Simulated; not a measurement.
# SmBa2SbO6, PBE +U: a self-consistent calculation at fixed positions

Program: an electronic-structure code (development build), plane waves with its own PAW datasets. The cell is a slab in vacuum. It was generated, and needn't be a real material.

## Input

Lengths are in Å, energies in eV and positions fractional. Keys for the starting density, mixing and convergence are left out.

```yaml
crystal:
  lattice:
    - [6.113342, 0.0, 0.0]
    - [3.370689, -5.061336, 0.0]
    - [0.0, 0.0, 20.92278536]
  atoms:
    - { symbol: Sm, position: [0.62966, 0.637838, 0.47263815] }
    - { symbol: Ba, position: [0.306659, 0.278078, 0.41294822] }
    - { symbol: Ba, position: [0.952948, 0.962448, 0.5299623] }
    - { symbol: Sb, position: [0.287849, 0.305709, 0.59374434] }
    - { symbol: O, position: [0.457534, 0.438496, 0.53424653] }
    - { symbol: O, position: [0.274114, 0.828408, 0.40715675] }
    - { symbol: O, position: [0.804691, 0.804872, 0.41032862] }
    - { symbol: O, position: [0.987706, 0.447986, 0.53007148] }
    - { symbol: O, position: [0.805601, 0.281198, 0.40625566] }
    - { symbol: O, position: [0.456961, 0.97803, 0.53421037] }
kpoints:
  mp_grid: { grid: [4, 4, 1], shift: [0.0, 0.0, 0.0] }
magnetization:
  spin_polarized: true
scf:
  occupations: { method: fermi_dirac, width: 0.0445 }
hamiltonian:
  pseudopotentials: { kind: paw }
  xc: pbe
  hubbard:
    projectors: all-electron-ortho-atomic
    sites: [{ species: Sm, l: f, u_eff: 5.92 }]
efield:
  axis: 3
  dipole_correction: true
basis:
  ecutwfc: 420
```

## Result

- Free energy: -30034.3963 eV per cell, -3003.4396 eV per atom (its zero depends on the PAW datasets)
- Energy extrapolated to zero smearing: -30034.3927 eV per cell
- Valence electrons: 87
- k-points at the start of the run: 10
- Spin: collinear
- Total spin moment of the cell: about -3.0 μB

Electrons near each atom are the smooth valence density's integral over a sphere (radii in Å: Sm 1.40, Ba 1.40, Sb 1.40, O 0.95). The spheres may overlap, only waves up to 11 Å⁻¹ are summed, and the values aren't ionic charges. The spin moments are the program's own, from other spheres that don't overlap.

| Atom | Electrons | Spin moment, μB |
|---|---|---|
| Sm 1 | 13.95 | -4.76 |
| Ba 2 | 7.32 | -0.01 |
| Ba 3 | 7.34 | -0.01 |
| Sb 4 | 13.25 | 0.00 |
| O 5 | 5.63 | 0.01 |
| O 6 | 5.41 | 0.66 |
| O 7 | 5.45 | 0.56 |
| O 8 | 5.67 | 0.01 |
| O 9 | 5.39 | 0.71 |
| O 10 | 5.66 | 0.01 |

Eigenvalues of the Hubbard occupation matrices (spin up; spin down):

- Sm 1 4f: 0.00 0.01 0.01 0.01 0.02 0.02 0.02; 0.04 0.04 0.99 0.99 1.00 1.00 1.00

Long-wave Fourier components of the smooth valence density, as its integral over the cell times exp(-iG·r), in electrons:

| h k l | d, Å | Re | Im |
|---|---|---|---|
| 0 0 1 | 20.923 | -78.2 | -4.00 |
| 0 0 2 | 10.461 | 55.3 | 5.96 |
| 0 0 3 | 6.974 | -26.9 | -4.65 |
| 1 1 0 | 5.375 | -12.4 | -2.79 |
| 0 0 4 | 5.231 | 2.18 | 0.25 |
| 1 1 1 | 5.206 | 4.52 | -1.65 |
| 1 1 -1 | 5.206 | 16.8 | 9.21 |
| 1 0 0 | 5.088 | -9.63 | -4.27 |
| 0 1 0 | 5.061 | -8.44 | -4.96 |
| 1 0 1 | 4.944 | 16.9 | 1.48 |
| 1 0 -1 | 4.944 | 1.29 | 3.11 |
| 0 1 1 | 4.919 | 15.4 | 0.86 |
| 0 1 -1 | 4.919 | 0.57 | 5.01 |
| 1 1 2 | 4.781 | 4.37 | 2.43 |

This state isn't known to be the ground state. An open f shell has many self-consistent states, and a run often ends in a higher one.
